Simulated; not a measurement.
# Cm2As2, r2SCAN: a self-consistent calculation at fixed positions

Program: an electronic-structure code (development build), plane waves with its own PAW datasets. The cell is strained, with displaced atoms. It was generated, and needn't be a real material.

## Input

Lengths are in Å, energies in eV and positions fractional. Keys for the starting density, mixing and convergence are left out.

```yaml
crystal:
  lattice:
    - [-2.900765, -0.006436, 2.934306]
    - [2.910889, -0.019628, 2.94443]
    - [-0.013192, 6.00281, -0.026064]
  atoms:
    - { symbol: Cm, position: [0.027212, 0.015514, 0.508398] }
    - { symbol: Cm, position: [0.522305, 0.561842, 0.026867] }
    - { symbol: As, position: [0.010448, 0.911209, 0.000389] }
    - { symbol: As, position: [0.548064, 0.372487, 0.482944] }
kpoints:
  mp_grid: { grid: [4, 4, 3], shift: [0.0, 0.0, 0.0] }
magnetization:
  spin_polarized: true
scf:
  occupations: { method: tetrahedron }
hamiltonian:
  pseudopotentials: { kind: paw }
  xc: r2scan
basis:
  ecutwfc: 500
```

## Result

- Free energy: -42131.9558 eV per cell, -10532.9890 eV per atom (its zero depends on the PAW datasets)
- Valence electrons: 66
- k-points at the start of the run: 26
- Spin: collinear
- Total spin moment of the cell: about 14.0 μB

Electrons near each atom are the smooth valence density's integral over a sphere (radii in Å: Cm 1.40, As 1.40). The spheres may overlap, only waves up to 11 Å⁻¹ are summed, and the values aren't ionic charges. The spin moments are the program's own, from other spheres that don't overlap.

| Atom | Electrons | Spin moment, μB |
|---|---|---|
| Cm 1 | 15.49 | 6.46 |
| Cm 2 | 15.50 | 6.50 |
| As 3 | 14.53 | -0.07 |
| As 4 | 14.52 | -0.07 |

Long-wave Fourier components of the smooth valence density, as its integral over the cell times exp(-iG·r), in electrons:

| h k l | d, Å | Re | Im |
|---|---|---|---|
| 0 0 1 | 6.003 | -0.10 | -3.21 |
| 0 1 0 | 4.140 | 2.71 | 1.21 |
| 1 0 0 | 4.126 | 0.48 | 2.44 |
| 0 1 -1 | 3.423 | -3.50 | 15.8 |
| 1 0 -1 | 3.405 | -0.32 | -4.12 |
| 1 0 1 | 3.395 | 1.08 | 2.76 |
| 0 1 1 | 3.393 | -3.64 | 21.8 |
| 0 0 2 | 3.001 | 38.8 | -2.05 |
| 1 1 0 | 2.939 | 34.7 | 2.43 |
| 1 -1 0 | 2.906 | 30.6 | -13.1 |
| 1 1 -1 | 2.649 | -0.80 | -0.26 |
| 1 1 1 | 2.631 | -0.97 | -3.61 |
| 1 -1 1 | 2.620 | 2.51 | 3.97 |
| 1 -1 -1 | 2.611 | 3.56 | 6.72 |

This state isn't known to be the ground state. An open f shell has many self-consistent states, and a run often ends in a higher one.
